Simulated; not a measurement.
# I2Na2O4H7, r2SCAN: a self-consistent calculation at fixed positions

Program: an electronic-structure code (development build), plane waves with its own PAW datasets. The cell is a crystal's, with a point defect. It was generated, and needn't be a real material.

## Input

Lengths are in Å, energies in eV and positions fractional. Keys for the starting density, mixing and convergence are left out.

```yaml
crystal:
  lattice:
    - [6.02425, -0.052794, 0.005844]
    - [-3.056114, 6.614793, 0.037176]
    - [-1.016543, -3.109809, 6.399483]
  atoms:
    - { symbol: I, position: [0.13598, 0.854585, 0.218999] }
    - { symbol: I, position: [0.852568, 0.114968, 0.780644] }
    - { symbol: Na, position: [0.82951, 0.635386, 0.48044] }
    - { symbol: Na, position: [0.182461, 0.341617, 0.510649] }
    - { symbol: O, position: [0.394806, 0.501331, 0.266434] }
    - { symbol: O, position: [0.623751, 0.48857, 0.728646] }
    - { symbol: O, position: [0.245156, 0.732972, 0.714605] }
    - { symbol: O, position: [0.767516, 0.296682, 0.304935] }
    - { symbol: H, position: [0.386086, 0.851664, 0.750447] }
    - { symbol: H, position: [0.592487, 0.141857, 0.249726] }
    - { symbol: H, position: [0.223941, 0.737172, 0.863448] }
    - { symbol: H, position: [0.803085, 0.247036, 0.135095] }
    - { symbol: H, position: [0.744912, 0.636655, 0.842262] }
    - { symbol: H, position: [0.341992, 0.633798, 0.278986] }
    - { symbol: H, position: [0.647054, 0.362047, 0.718836] }
kpoints:
  mp_grid: { grid: [4, 3, 3], shift: [0.5, 0.5, 0.5] }
magnetization:
  spin_polarized: false
scf:
  occupations: { method: gaussian, width: 0.0481 }
  lower_state_search: "off"
hamiltonian:
  pseudopotentials: { kind: paw }
  xc: r2scan
total_charge: 2
basis:
  ecutwfc: 500
```

## Result

- Free energy: -20420.3204 eV per cell, -1361.3547 eV per atom (its zero depends on the PAW datasets)
- Energy extrapolated to zero smearing: -20420.3048 eV per cell
- Valence electrons: 81
- k-points at the start of the run: 18
- Spin: not polarised

Electrons near each atom are the smooth valence density's integral over a sphere (radii in Å: I 1.40, Na 1.40, O 0.95, H 0.66). The spheres may overlap, only waves up to 11 Å⁻¹ are summed, and the values aren't ionic charges.

| Atom | Electrons |
|---|---|
| I 1 | 14.82 |
| I 2 | 14.77 |
| Na 3 | 8.28 |
| Na 4 | 8.16 |
| O 5 | 5.40 |
| O 6 | 5.97 |
| O 7 | 6.00 |
| O 8 | 5.70 |
| H 9 | 1.47 |
| H 10 | 0.84 |
| H 11 | 0.78 |
| H 12 | 0.59 |
| H 13 | 1.01 |
| H 14 | 0.74 |
| H 15 | 1.02 |

Long-wave Fourier components of the smooth valence density, as its integral over the cell times exp(-iG·r), in electrons:

| h k l | d, Å | Re | Im |
|---|---|---|---|
| 0 0 1 | 6.419 | -13.9 | 0.44 |
| 0 1 0 | 5.940 | -4.30 | 1.62 |
| 0 1 -1 | 5.781 | 5.49 | -0.71 |
| 1 -1 0 | 5.503 | -2.49 | -2.32 |
| 1 0 0 | 5.151 | 15.1 | 1.38 |
| 1 0 -1 | 4.862 | 13.0 | 1.04 |
| 1 -1 1 | 4.293 | -24.4 | 1.99 |
| 1 -1 -1 | 4.071 | 12.5 | 0.07 |
| 0 1 1 | 3.644 | 20.6 | 3.94 |
| 0 1 -2 | 3.535 | -18.9 | -2.10 |
| 1 1 -1 | 3.514 | 11.8 | 1.01 |
| 1 0 1 | 3.501 | -15.6 | -1.08 |
| 1 -2 1 | 3.459 | -20.8 | -0.31 |
| 1 -2 0 | 3.429 | -35.3 | 6.71 |

This state isn't known to be the ground state.
